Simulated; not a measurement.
# GeCsI3, r2SCAN: a self-consistent calculation at fixed positions

Program: an electronic-structure code (development build), plane waves with its own PAW datasets. The cell is a known structure type with other elements put in, at an estimated volume, with no exact symmetry. It was generated, and needn't be a real material.

## Input

Lengths are in Å, energies in eV and positions fractional. Keys for the starting density, mixing and convergence are left out.

```yaml
crystal:
  lattice:
    - [6.20433328, 0.11763684, 0.0452104]
    - [0.11763684, 6.37884627, -0.05093582]
    - [0.0452104, -0.05093582, 6.23870915]
  atoms:
    - { symbol: Ge, position: [0.057154, 0.979082, 0.012289] }
    - { symbol: Cs, position: [0.496334, 0.529847, 0.482506] }
    - { symbol: I, position: [0.505372, 0.017372, 0.003245] }
    - { symbol: I, position: [0.000689, 0.587798, 0.025996] }
    - { symbol: I, position: [0.100503, 0.977964, 0.482945] }
kpoints:
  mp_grid: { grid: [3, 3, 3], shift: [0.0, 0.5, 0.5] }
magnetization:
  spin_polarized: false
scf:
  occupations: { method: fermi_dirac, width: 0.1063 }
  lower_state_search: "off"
hamiltonian:
  pseudopotentials: { kind: paw }
  xc: r2scan
basis:
  ecutwfc: 500
```

## Result

- Free energy: -32577.1336 eV per cell, -6515.4267 eV per atom (its zero depends on the PAW datasets)
- Energy extrapolated to zero smearing: -32577.1335 eV per cell
- Valence electrons: 74
- k-points at the start of the run: 14
- Spin: not polarised

Electrons near each atom are the smooth valence density's integral over a sphere (radii in Å: Ge 1.40, Cs 1.40, I 1.40). The spheres may overlap, only waves up to 11 Å⁻¹ are summed, and the values aren't ionic charges.

| Atom | Electrons |
|---|---|
| Ge 1 | 12.57 |
| Cs 2 | 6.66 |
| I 3 | 15.07 |
| I 4 | 15.15 |
| I 5 | 15.10 |

Long-wave Fourier components of the smooth valence density, as its integral over the cell times exp(-iG·r), in electrons:

| h k l | d, Å | Re | Im |
|---|---|---|---|
| 0 1 0 | 6.375 | 22.9 | 11.1 |
| 0 0 1 | 6.238 | 20.5 | -5.99 |
| 1 0 0 | 6.201 | 17.0 | -12.9 |
| 1 1 0 | 4.531 | 3.56 | -0.81 |
| 0 1 -1 | 4.496 | 3.79 | 4.21 |
| 1 0 1 | 4.431 | 3.77 | 1.04 |
| 0 1 1 | 4.422 | 6.79 | 3.89 |
| 1 0 -1 | 4.365 | 6.05 | 7.45 |
| 1 -1 0 | 4.364 | 0.17 | -21.0 |
| 1 1 -1 | 3.667 | -25.9 | 12.2 |
| 1 1 1 | 3.664 | -25.5 | 11.2 |
| 1 -1 1 | 3.613 | -26.7 | -4.72 |
| 1 -1 -1 | 3.539 | -21.9 | -4.28 |
| 0 2 0 | 3.187 | 38.0 | -7.72 |

This state isn't known to be the ground state.
